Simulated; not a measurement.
# I4C2H4, PBEsol with spin-orbit coupling: a self-consistent calculation at fixed positions

Program: an electronic-structure code (development build), plane waves with its own PAW datasets. The cell is strained, with displaced atoms. It was generated, and needn't be a real material.

## Input

Lengths are in Å, energies in eV and positions fractional. Keys for the starting density, mixing and convergence are left out.

```yaml
crystal:
  lattice:
    - [0.00025, -6.387746, 2.32065]
    - [3.571929, -0.00027, 2.320291]
    - [-3.570459, -0.001073, 6.958608]
  atoms:
    - { symbol: I, position: [0.726417, 0.692, 0.691418] }
    - { symbol: I, position: [0.728624, 0.19075, 0.185771] }
    - { symbol: I, position: [0.269365, 0.044936, 0.054828] }
    - { symbol: I, position: [0.276299, 0.545056, 0.555628] }
    - { symbol: C, position: [0.005267, 0.491316, 0.495377] }
    - { symbol: C, position: [0.000533, 0.984462, 0.0012] }
    - { symbol: H, position: [0.994583, 0.607673, 0.377361] }
    - { symbol: H, position: [0.99632, 0.111244, 0.880377] }
    - { symbol: H, position: [0.007351, 0.262382, 0.490762] }
    - { symbol: H, position: [6.0e-06, 0.763915, 0.991437] }
kpoints:
  mp_grid: { grid: [3, 4, 3], shift: [0.5, 0.0, 0.0] }
magnetization:
  noncollinear: true
  spin_orbit: true
scf:
  occupations: { method: gaussian, width: 0.0857 }
hamiltonian:
  pseudopotentials: { kind: paw_fr }
  xc: pbesol
basis:
  ecutwfc: 420
```

## Result

- Free energy: -30295.0022 eV per cell, -3029.5002 eV per atom (its zero depends on the PAW datasets)
- Energy extrapolated to zero smearing: -30295.0022 eV per cell
- Valence electrons: 80
- k-points at the start of the run: 19
- Spin: spinor wavefunctions, with every site's spin moment under 0.01 μB

Electrons near each atom are the smooth valence density's integral over a sphere (radii in Å: I 1.40, C 1.06, H 0.66). The spheres may overlap, only waves up to 11 Å⁻¹ are summed, and the values aren't ionic charges.

| Atom | Electrons |
|---|---|
| I 1 | 15.12 |
| I 2 | 15.17 |
| I 3 | 15.17 |
| I 4 | 15.15 |
| C 5 | 4.40 |
| C 6 | 4.48 |
| H 7 | 0.96 |
| H 8 | 0.92 |
| H 9 | 1.02 |
| H 10 | 1.06 |

Long-wave Fourier components of the smooth valence density, as its integral over the cell times exp(-iG·r), in electrons:

| h k l | d, Å | Re | Im |
|---|---|---|---|
| 0 0 1 | 7.442 | 0.54 | 0.13 |
| 1 0 0 | 6.387 | 2.05 | -0.09 |
| 1 0 1 | 5.745 | 0.48 | -0.06 |
| 1 0 -1 | 4.271 | 0.66 | 0.95 |
| 0 1 0 | 4.180 | 0.10 | 0.16 |
| 1 1 0 | 3.794 | 0.47 | -0.09 |
| 1 1 1 | 3.723 | 8.98 | -29.7 |
| 0 1 1 | 3.722 | 8.86 | -28.0 |
| 1 0 2 | 3.722 | 8.14 | -28.7 |
| 0 0 2 | 3.721 | 8.29 | -29.9 |
| 0 1 -1 | 3.572 | 51.6 | 1.43 |
| 2 0 1 | 3.305 | -0.65 | -0.77 |
| 1 -1 0 | 3.262 | 0.53 | 0.27 |
| 2 0 0 | 3.194 | -33.6 | -0.08 |

This state isn't known to be the ground state.
